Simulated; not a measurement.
# Mn5O6H2, PBE +U: a self-consistent calculation at fixed positions

Program: an electronic-structure code (development build), plane waves with its own PAW datasets. The cell is a known structure type with other elements put in, at an estimated volume. It was generated, and needn't be a real material.

## Input

Lengths are in Å, energies in eV and positions fractional. Keys for the starting density, mixing and convergence are left out.

```yaml
crystal:
  lattice:
    - [2.97690041, 0.0, 0.0]
    - [-1.4884502, 2.57807243, 0.0]
    - [0.0, 0.0, 14.68813758]
  atoms:
    - { symbol: Mn, position: [0.6667, 0.3333, 0.1667], spin: 4.5 }
    - { symbol: Mn, position: [0.3333, 0.6667, 0.8333], spin: 4.5 }
    - { symbol: O, position: [0.6667, 0.3333, 0.9167] }
    - { symbol: O, position: [0.3333, 0.6667, 0.0833] }
    - { symbol: O, position: [0.6667, 0.3333, 0.407] }
    - { symbol: O, position: [0.3333, 0.6667, 0.593] }
    - { symbol: Mn, position: [0.0, 0.0, 0.0], spin: 4.5 }
    - { symbol: O, position: [0.0, 0.0, 0.7502] }
    - { symbol: O, position: [0.0, 0.0, 0.2498] }
    - { symbol: H, position: [0.6667, 0.3333, 0.4732] }
    - { symbol: H, position: [0.3333, 0.6667, 0.5268] }
    - { symbol: Mn, position: [0.3333, 0.6667, 0.3332], spin: -4.5 }
    - { symbol: Mn, position: [0.6667, 0.3333, 0.6668], spin: -4.5 }
kpoints:
  mp_grid: { grid: [7, 7, 2], shift: [0.0, 0.0, 0.5] }
magnetization:
  spin_polarized: true
scf:
  occupations: { method: gaussian, width: 0.0152 }
hamiltonian:
  pseudopotentials: { kind: paw }
  xc: pbe
  hubbard:
    projectors: all-electron-ortho-atomic
    sites: [{ species: Mn, l: d, u: 3.01, j: 0.53 }]
basis:
  ecutwfc: 420
```

## Result

- Free energy: -22926.2411 eV per cell, -1763.5570 eV per atom (its zero depends on the PAW datasets)
- Energy extrapolated to zero smearing: -22926.2411 eV per cell
- Valence electrons: 113
- k-points at the start of the run: 28
- Spin: collinear
- Total spin moment of the cell: about -5.0 μB

Electrons near each atom are the smooth valence density's integral over a sphere (radii in Å: Mn 1.40, O 0.95, H 0.66). The spheres may overlap, only waves up to 11 Å⁻¹ are summed, and the values aren't ionic charges. The spin moments are the program's own, from other spheres that don't overlap.

| Atom | Electrons | Spin moment, μB |
|---|---|---|
| Mn 1 | 14.67 | 4.02 |
| Mn 2 | 14.67 | 4.02 |
| O 3 | 5.81 | 0.00 |
| O 4 | 5.81 | 0.00 |
| O 5 | 5.95 | -0.05 |
| O 6 | 5.95 | -0.05 |
| Mn 7 | 14.66 | -4.02 |
| O 8 | 5.81 | 0.00 |
| O 9 | 5.81 | 0.00 |
| H 10 | 1.05 | -0.01 |
| H 11 | 1.05 | -0.01 |
| Mn 12 | 14.80 | -3.98 |
| Mn 13 | 14.80 | -3.98 |

Long-wave Fourier components of the smooth valence density, as its integral over the cell times exp(-iG·r), in electrons:

| h k l | d, Å | Re | Im |
|---|---|---|---|
| 0 0 1 | 14.688 | 13.2 | 0.00 |
| 0 0 2 | 7.344 | -13.6 | 0.00 |
| 0 0 3 | 4.896 | 13.4 | 0.00 |
| 0 0 4 | 3.672 | -12.4 | 0.00 |
| 0 0 5 | 2.938 | 10.7 | 0.00 |
| 0 1 0 | 2.578 | -9.82 | 0.00 |
| 1 0 0 | 2.578 | -9.82 | 0.00 |
| 1 -1 0 | 2.578 | -9.85 | 0.00 |
| 0 1 1 | 2.539 | 9.16 | 0.00 |
| 0 1 -1 | 2.539 | 10.1 | 0.00 |
| 1 0 1 | 2.539 | 10.1 | 0.00 |
| 1 0 -1 | 2.539 | 9.16 | 0.00 |
| 1 -1 1 | 2.539 | 9.16 | 0.00 |
| 1 -1 -1 | 2.539 | 10.1 | 0.00 |

This state isn't known to be the ground state.
